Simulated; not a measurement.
# NH3, r2SCAN: a self-consistent calculation at fixed positions

Program: an electronic-structure code (development build), plane waves with its own PAW datasets. The system is an isolated atom, molecule or cluster in a periodic box.

## Input

Lengths are in Å, energies in eV and positions fractional. Keys for the starting density, mixing and convergence are left out.

```yaml
crystal:
  lattice:
    - [12.229371, 0.0, 0.0]
    - [0.0, 11.324164, 0.0]
    - [0.0, 0.0, 12.352233]
  atoms:
    - { symbol: "N", position: [0.526154205, 0.524818741, 0.506099688] }
    - { symbol: H, position: [0.536218483, 0.475181259, 0.435632212] }
    - { symbol: H, position: [0.440008773, 0.510799451, 0.525376565] }
    - { symbol: H, position: [0.559991227, 0.482198056, 0.564367788] }
kpoints:
  mp_grid: { grid: [1, 1, 1], shift: [0.0, 0.0, 0.0] }
magnetization:
  spin_polarized: false
scf:
  occupations: { method: fermi_dirac }
  lower_state_search: "off"
hamiltonian:
  pseudopotentials: { kind: paw }
  xc: r2scan
basis:
  ecutwfc: 500
```

## Result

- Free energy: -433.4353 eV per cell, -108.3588 eV per atom (its zero depends on the PAW datasets)
- Energy extrapolated to zero smearing: -433.4353 eV per cell
- Valence electrons: 8
- k-points at the start of the run: 1
- Spin: not polarised

Electrons near each atom are the smooth valence density's integral over a sphere (radii in Å: N 1.02, H 0.66). The spheres may overlap, only waves up to 11 Å⁻¹ are summed, and the values aren't ionic charges.

| Atom | Electrons |
|---|---|
| N 1 | 5.41 |
| H 2 | 0.92 |
| H 3 | 0.84 |
| H 4 | 1.08 |

Long-wave Fourier components of the smooth valence density, as its integral over the cell times exp(-iG·r), in electrons:

| h k l | d, Å | Re | Im |
|---|---|---|---|
| 0 0 1 | 12.352 | -7.66 | 0.33 |
| 1 0 0 | 12.229 | -7.58 | 1.07 |
| 0 1 0 | 11.324 | -7.63 | 0.72 |
| 1 0 1 | 8.691 | 7.24 | -1.30 |
| 1 0 -1 | 8.691 | 7.30 | -0.71 |
| 0 1 1 | 8.347 | 7.26 | -1.03 |
| 0 1 -1 | 8.347 | 7.35 | -0.40 |
| 1 1 0 | 8.309 | 7.15 | -1.70 |
| 1 -1 0 | 8.309 | 7.32 | -0.32 |
| 1 1 1 | 6.894 | -6.77 | 1.93 |
| 1 1 -1 | 6.894 | -6.92 | 1.36 |
| 1 -1 1 | 6.894 | -7.03 | 0.56 |
| 1 -1 -1 | 6.894 | -7.00 | -0.01 |
| 0 0 2 | 6.176 | 6.74 | -0.60 |

This state isn't known to be the ground state.
